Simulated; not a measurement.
# Ir4Sb12, r2SCAN: a self-consistent calculation at fixed positions

Program: an electronic-structure code (development build), plane waves with its own PAW datasets. The cell is a known structure type with other elements put in, then strained and with its atoms displaced. It was generated, and needn't be a real material.

## Input

Lengths are in Å, energies in eV and positions fractional. Keys for the starting density, mixing and convergence are left out.

```yaml
crystal:
  lattice:
    - [-4.576394, 4.634905, 4.561069]
    - [4.624731, -4.63001, 4.604511]
    - [4.593746, 4.647362, -4.556174]
  atoms:
    - { symbol: Ir, position: [0.498429, 0.490274, 0.495391] }
    - { symbol: Ir, position: [0.999835, 0.016235, 0.519973] }
    - { symbol: Ir, position: [0.504858, 0.00203, 0.987766] }
    - { symbol: Ir, position: [0.002754, 0.508282, 0.005622] }
    - { symbol: Sb, position: [0.506703, 0.14102, 0.3399] }
    - { symbol: Sb, position: [0.791445, 0.136094, 0.63464] }
    - { symbol: Sb, position: [0.499325, 0.841763, 0.636747] }
    - { symbol: Sb, position: [0.214158, 0.862894, 0.349835] }
    - { symbol: Sb, position: [0.361861, 0.502057, 0.155003] }
    - { symbol: Sb, position: [0.65283, 0.786134, 0.143214] }
    - { symbol: Sb, position: [0.633229, 0.489956, 0.85908] }
    - { symbol: Sb, position: [0.338594, 0.191447, 0.844607] }
    - { symbol: Sb, position: [0.151744, 0.350169, 0.501005] }
    - { symbol: Sb, position: [0.132165, 0.653266, 0.787646] }
    - { symbol: Sb, position: [0.857316, 0.656034, 0.509062] }
    - { symbol: Sb, position: [0.866263, 0.34658, 0.207058] }
kpoints:
  mp_grid: { grid: [3, 3, 3], shift: [0.0, 0.5, 0.0] }
magnetization:
  spin_polarized: false
scf:
  occupations: { method: fermi_dirac }
  lower_state_search: "off"
hamiltonian:
  pseudopotentials: { kind: paw }
  xc: r2scan
basis:
  ecutwfc: 500
```

## Result

- Free energy: -125787.6601 eV per cell, -7861.7288 eV per atom (its zero depends on the PAW datasets)
- Energy extrapolated to zero smearing: -125787.6540 eV per cell
- Valence electrons: 248
- k-points at the start of the run: 14
- Spin: not polarised

Electrons near each atom are the smooth valence density's integral over a sphere (radii in Å: Ir 1.40, Sb 1.40). The spheres may overlap, only waves up to 11 Å⁻¹ are summed, and the values aren't ionic charges.

| Atom | Electrons |
|---|---|
| Ir 1 | 16.14 |
| Ir 2 | 16.25 |
| Ir 3 | 16.10 |
| Ir 4 | 16.04 |
| Sb 5 | 13.30 |
| Sb 6 | 13.36 |
| Sb 7 | 13.29 |
| Sb 8 | 13.25 |
| Sb 9 | 13.26 |
| Sb 10 | 13.28 |
| Sb 11 | 13.32 |
| Sb 12 | 13.34 |
| Sb 13 | 13.30 |
| Sb 14 | 13.28 |
| Sb 15 | 13.30 |
| Sb 16 | 13.25 |

Long-wave Fourier components of the smooth valence density, as the integral over the cell of the density times exp(-iG·r), in electrons:

| h k l | d, Å | Re | Im |
|---|---|---|---|
| 0 0 1 | 6.553 | -20.3 | 1.00 |
| 0 1 0 | 6.534 | -15.9 | -0.82 |
| 1 -1 0 | 6.529 | -15.9 | 0.93 |
| 1 0 0 | 6.525 | -18.2 | -0.56 |
| 0 1 -1 | 6.518 | -17.8 | -1.66 |
| 1 0 -1 | 6.465 | -19.1 | -2.01 |
| 1 -1 1 | 4.641 | -30.1 | -1.53 |
| 1 -1 -1 | 4.609 | -35.2 | -6.44 |
| 1 1 -1 | 4.583 | -31.5 | 0.33 |
| 1 0 1 | 3.790 | -14.3 | 3.15 |
| 0 1 1 | 3.783 | -17.0 | 4.65 |
| 1 -2 1 | 3.778 | -19.8 | -0.37 |
| 0 1 -2 | 3.774 | -17.4 | -0.28 |
| 1 -2 0 | 3.772 | -18.9 | 2.82 |

This state isn't known to be the ground state.
